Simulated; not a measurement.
# HgSc, a composed functional: a self-consistent calculation at fixed positions

Program: an electronic-structure code (development build), plane waves with its own PAW datasets. The cell is a known structure type with other elements put in, then strained and with its atoms displaced. It was generated, and needn't be a real material.

## Input

Lengths are in Å, energies in eV and positions fractional. Keys for the starting density, mixing and convergence are left out.

```yaml
crystal:
  lattice:
    - [3.789617, -0.070107, 0.006431]
    - [-0.070107, 3.673952, 0.020508]
    - [0.006431, 0.020508, 3.677843]
  atoms:
    - { symbol: Hg, position: [0.497655, 0.496722, 0.497292] }
    - { symbol: Sc, position: [0.020535, 0.998496, 0.007615] }
kpoints:
  mp_grid: { grid: [5, 5, 5], shift: [0.5, 0.0, 0.0] }
magnetization:
  spin_polarized: false
scf:
  occupations: { method: gaussian, width: 0.012 }
  lower_state_search: "off"
hamiltonian:
  pseudopotentials: { kind: paw }
  xc: { exchange: { rpw86: 0.56, b88: 0.44 }, correlation: vwn5 }
basis:
  ecutwfc: 420
```

## Result

- Free energy: -16145.0497 eV per cell, -8072.5248 eV per atom (its zero depends on the PAW datasets)
- Energy extrapolated to zero smearing: -16145.0494 eV per cell
- Valence electrons: 31
- k-points at the start of the run: 63
- Spin: not polarised

Electrons near each atom are the smooth valence density's integral over a sphere (radii in Å: Hg 1.40, Sc 1.40). The spheres may overlap, only waves up to 11 Å⁻¹ are summed, and the values aren't ionic charges.

| Atom | Electrons |
|---|---|
| Hg 1 | 18.65 |
| Sc 2 | 9.33 |

Long-wave Fourier components of the smooth valence density, as its integral over the cell times exp(-iG·r), in electrons:

| h k l | d, Å | Re | Im |
|---|---|---|---|
| 1 0 0 | 3.788 | -7.36 | -1.19 |
| 0 0 1 | 3.678 | -7.22 | -0.60 |
| 0 1 0 | 3.672 | -7.20 | -0.23 |
| 1 -1 0 | 2.687 | 16.9 | -0.85 |
| 1 0 1 | 2.643 | 16.6 | -0.63 |
| 1 0 -1 | 2.634 | 16.6 | -0.48 |
| 0 1 1 | 2.613 | 16.5 | 0.20 |
| 1 1 0 | 2.588 | 16.3 | -0.27 |
| 0 1 -1 | 2.584 | 16.3 | 0.35 |
| 1 -1 -1 | 2.176 | -4.10 | -0.22 |
| 1 -1 1 | 2.164 | -4.13 | -0.95 |
| 1 1 1 | 2.127 | -3.97 | -1.20 |
| 1 1 -1 | 2.106 | -3.87 | -0.47 |
| 2 0 0 | 1.894 | 10.7 | -0.77 |

This state isn't known to be the ground state.
